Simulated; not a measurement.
# Ru3LuB2, PBEsol with spin-orbit coupling: a self-consistent calculation at fixed positions

Program: an electronic-structure code (development build), plane waves with its own PAW datasets. The cell is strained, with displaced atoms. It was generated, and needn't be a real material.

## Input

Lengths are in Å, energies in eV and positions fractional. Keys for the starting density, mixing and convergence are left out.

```yaml
crystal:
  lattice:
    - [2.779129, 4.81258, 0.011151]
    - [-2.771269, 4.808043, -0.039662]
    - [0.028176, -0.009128, 3.099846]
  atoms:
    - { symbol: Ru, position: [0.520485, 0.482094, 0.515522] }
    - { symbol: Ru, position: [0.473595, 0.98047, 0.482818] }
    - { symbol: Ru, position: [0.00015, 0.503151, 0.54944] }
    - { symbol: Lu, position: [0.022736, 0.051525, 0.977981] }
    - { symbol: B, position: [0.342374, 0.343242, 0.005404] }
    - { symbol: B, position: [0.661201, 0.666046, 0.892645] }
kpoints:
  mp_grid: { grid: [4, 4, 6], shift: [0.0, 0.5, 0.5] }
magnetization:
  noncollinear: true
  spin_orbit: true
scf:
  occupations: { method: fermi_dirac, width: 0.0493 }
hamiltonian:
  pseudopotentials: { kind: paw_fr }
  xc: pbesol
basis:
  ecutwfc: 420
```

## Result

- Free energy: -32388.7743 eV per cell, -5398.1291 eV per atom (its zero depends on the PAW datasets)
- Energy extrapolated to zero smearing: -32388.7543 eV per cell
- Valence electrons: 79
- k-points at the start of the run: 48
- Spin: spinor wavefunctions, with every site's spin moment under 0.01 μB

Electrons near each atom are the smooth valence density's integral over a sphere (radii in Å: Ru 1.40, Lu 1.40, B 1.15). The spheres may overlap, only waves up to 11 Å⁻¹ are summed, and the values aren't ionic charges.

| Atom | Electrons |
|---|---|
| Ru 1 | 15.54 |
| Ru 2 | 15.46 |
| Ru 3 | 15.49 |
| Lu 4 | 23.01 |
| B 5 | 2.94 |
| B 6 | 3.47 |

Long-wave Fourier components of the smooth valence density, as its integral over the cell times exp(-iG·r), in electrons:

| h k l | d, Å | Re | Im |
|---|---|---|---|
| 1 0 0 | 4.811 | 5.81 | -3.47 |
| 1 1 0 | 4.810 | 4.49 | -13.1 |
| 0 1 0 | 4.804 | 4.68 | -6.27 |
| 0 0 1 | 3.099 | -9.32 | 6.34 |
| 2 1 0 | 2.779 | 5.86 | -4.15 |
| 1 -1 0 | 2.775 | 9.14 | 0.34 |
| 1 2 0 | 2.775 | 5.57 | -16.7 |
| 0 1 -1 | 2.627 | 21.6 | -2.75 |
| 1 0 1 | 2.621 | 22.3 | 2.35 |
| 1 1 -1 | 2.612 | 19.3 | -5.08 |
| 1 1 1 | 2.598 | 22.0 | -3.65 |
| 1 0 -1 | 2.590 | 23.3 | -6.44 |
| 0 1 1 | 2.582 | 21.7 | -7.86 |
| 2 0 0 | 2.405 | 35.4 | -3.66 |

This state isn't known to be the ground state.
